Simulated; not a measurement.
# Cu2Ag2S2, a composed functional: a self-consistent calculation at fixed positions

Program: an electronic-structure code (development build), plane waves with its own PAW datasets. The cell is a known structure type with other elements put in, at an estimated volume. It was generated, and needn't be a real material.

## Input

Lengths are in Å, energies in eV and positions fractional. Keys for the starting density, mixing and convergence are left out.

```yaml
crystal:
  lattice:
    - [3.99788083, 0.0, 0.0]
    - [0.0, 3.96379477, 0.0]
    - [0.0, 0.0, 6.14534189]
  atoms:
    - { symbol: Cu, position: [0.25, 0.75, 0.105] }
    - { symbol: Cu, position: [0.75, 0.25, 0.895] }
    - { symbol: Ag, position: [0.25, 0.25, 0.449] }
    - { symbol: Ag, position: [0.75, 0.75, 0.551] }
    - { symbol: S, position: [0.25, 0.25, 0.873] }
    - { symbol: S, position: [0.75, 0.75, 0.127] }
kpoints:
  mp_grid: { grid: [5, 5, 3], shift: [0.5, 0.5, 0.0] }
magnetization:
  spin_polarized: false
scf:
  occupations: { method: gaussian, width: 0.092 }
  lower_state_search: "off"
hamiltonian:
  pseudopotentials: { kind: paw }
  xc:
    exchange: { pbe: { weight: 1.0, kappa: 0.455, mu: 0.1977 } }
    correlation: pbesol
basis:
  ecutwfc: 420
```

## Result

- Free energy: -30168.6004 eV per cell, -5028.1001 eV per atom (its zero depends on the PAW datasets)
- Energy extrapolated to zero smearing: -30168.5943 eV per cell
- Valence electrons: 88
- k-points at the start of the run: 18
- Spin: not polarised

Electrons near each atom are the smooth valence density's integral over a sphere (radii in Å: Cu 1.40, Ag 1.40, S 1.32). The spheres may overlap, only waves up to 11 Å⁻¹ are summed, and the values aren't ionic charges.

| Atom | Electrons |
|---|---|
| Cu 1 | 19.32 |
| Cu 2 | 19.32 |
| Ag 3 | 17.93 |
| Ag 4 | 17.93 |
| S 5 | 5.87 |
| S 6 | 5.87 |

Long-wave Fourier components of the smooth valence density, as the integral over the cell of the density times exp(-iG·r), in electrons:

| h k l | d, Å | Re | Im |
|---|---|---|---|
| 0 0 1 | 6.145 | 2.42 | 0.00 |
| 1 0 1 | 3.351 | -22.7 | 0.00 |
| 1 0 -1 | 3.351 | 22.7 | 0.00 |
| 0 1 1 | 3.331 | 14.5 | 0.00 |
| 0 1 -1 | 3.331 | -14.5 | 0.00 |
| 0 0 2 | 3.073 | 27.7 | 0.00 |
| 1 1 0 | 2.815 | -0.43 | 0.00 |
| 1 -1 0 | 2.815 | 0.43 | 0.00 |
| 1 1 1 | 2.559 | 39.6 | 0.00 |
| 1 1 -1 | 2.559 | 39.6 | 0.00 |
| 1 -1 1 | 2.559 | -39.6 | 0.00 |
| 1 -1 -1 | 2.559 | -39.6 | 0.00 |
| 1 0 2 | 2.436 | -9.26 | 0.00 |
| 1 0 -2 | 2.436 | 9.26 | 0.00 |

This state isn't known to be the ground state.
